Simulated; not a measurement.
# PrSi2Ag2, PBEsol: a self-consistent calculation at fixed positions

Program: an electronic-structure code (development build), plane waves with its own PAW datasets. The cell is a slab in vacuum. It was generated, and needn't be a real material.

## Input

Lengths are in Å, energies in eV and positions fractional. Keys for the starting density, mixing and convergence are left out.

```yaml
crystal:
  lattice:
    - [4.323851, 0.0, 0.0]
    - [-0.017693, -4.34867, 0.0]
    - [0.0, 0.0, 17.842096]
  atoms:
    - { symbol: Pr, position: [0.328795, 0.66081, 0.202758], spin: 2.0 }
    - { symbol: Si, position: [0.823231, 0.151964, 0.27759] }
    - { symbol: Si, position: [0.78567, 0.200957, 0.149288] }
    - { symbol: Ag, position: [0.358903, 0.164512, 0.033343] }
    - { symbol: Ag, position: [0.775029, 0.708, 0.04526] }
kpoints:
  mp_grid: { grid: [4, 4, 1], shift: [0.5, 0.5, 0.0] }
magnetization:
  spin_polarized: true
scf:
  occupations: { method: fermi_dirac, width: 0.0466 }
  lower_state_search: "off"
hamiltonian:
  pseudopotentials: { kind: paw }
  xc: pbesol
basis:
  ecutwfc: 420
```

## Result

- Free energy: -23127.0033 eV per cell, -4625.4007 eV per atom (its zero depends on the PAW datasets)
- Energy extrapolated to zero smearing: -23126.9776 eV per cell
- Valence electrons: 59
- k-points at the start of the run: 8
- Spin: collinear
- Total spin moment of the cell: about 2.5 μB

Electrons near each atom are the smooth valence density's integral over a sphere (radii in Å: Pr 1.40, Si 1.40, Ag 1.40). The spheres may overlap, only waves up to 11 Å⁻¹ are summed, and the values aren't ionic charges. The spin moments are the program's own, from other spheres that don't overlap.

| Atom | Electrons | Spin moment, μB |
|---|---|---|
| Pr 1 | 10.35 | 2.21 |
| Si 2 | 3.03 | 0.02 |
| Si 3 | 3.23 | 0.00 |
| Ag 4 | 17.91 | 0.01 |
| Ag 5 | 17.94 | 0.01 |

Long-wave Fourier components of the smooth valence density, as its integral over the cell times exp(-iG·r), in electrons:

| h k l | d, Å | Re | Im |
|---|---|---|---|
| 0 0 1 | 17.842 | 41.6 | -28.1 |
| 0 0 2 | 8.921 | 17.8 | -25.7 |
| 0 0 3 | 5.947 | 15.6 | -14.8 |
| 0 0 4 | 4.460 | 20.0 | -17.9 |
| 0 1 0 | 4.349 | 1.42 | 4.75 |
| 1 0 0 | 4.324 | -9.81 | 0.14 |
| 0 1 1 | 4.225 | 7.32 | 4.32 |
| 0 1 -1 | 4.225 | -1.87 | 0.58 |
| 1 0 1 | 4.202 | -9.63 | 5.41 |
| 1 0 -1 | 4.202 | -6.69 | -2.02 |
| 0 1 2 | 3.909 | 10.7 | -1.75 |
| 0 1 -2 | 3.909 | 0.88 | -3.93 |
| 1 0 2 | 3.891 | -3.87 | 9.61 |
| 1 0 -2 | 3.891 | -5.16 | 0.66 |

This state isn't known to be the ground state. An open f shell has many self-consistent states, and a run often ends in a higher one.
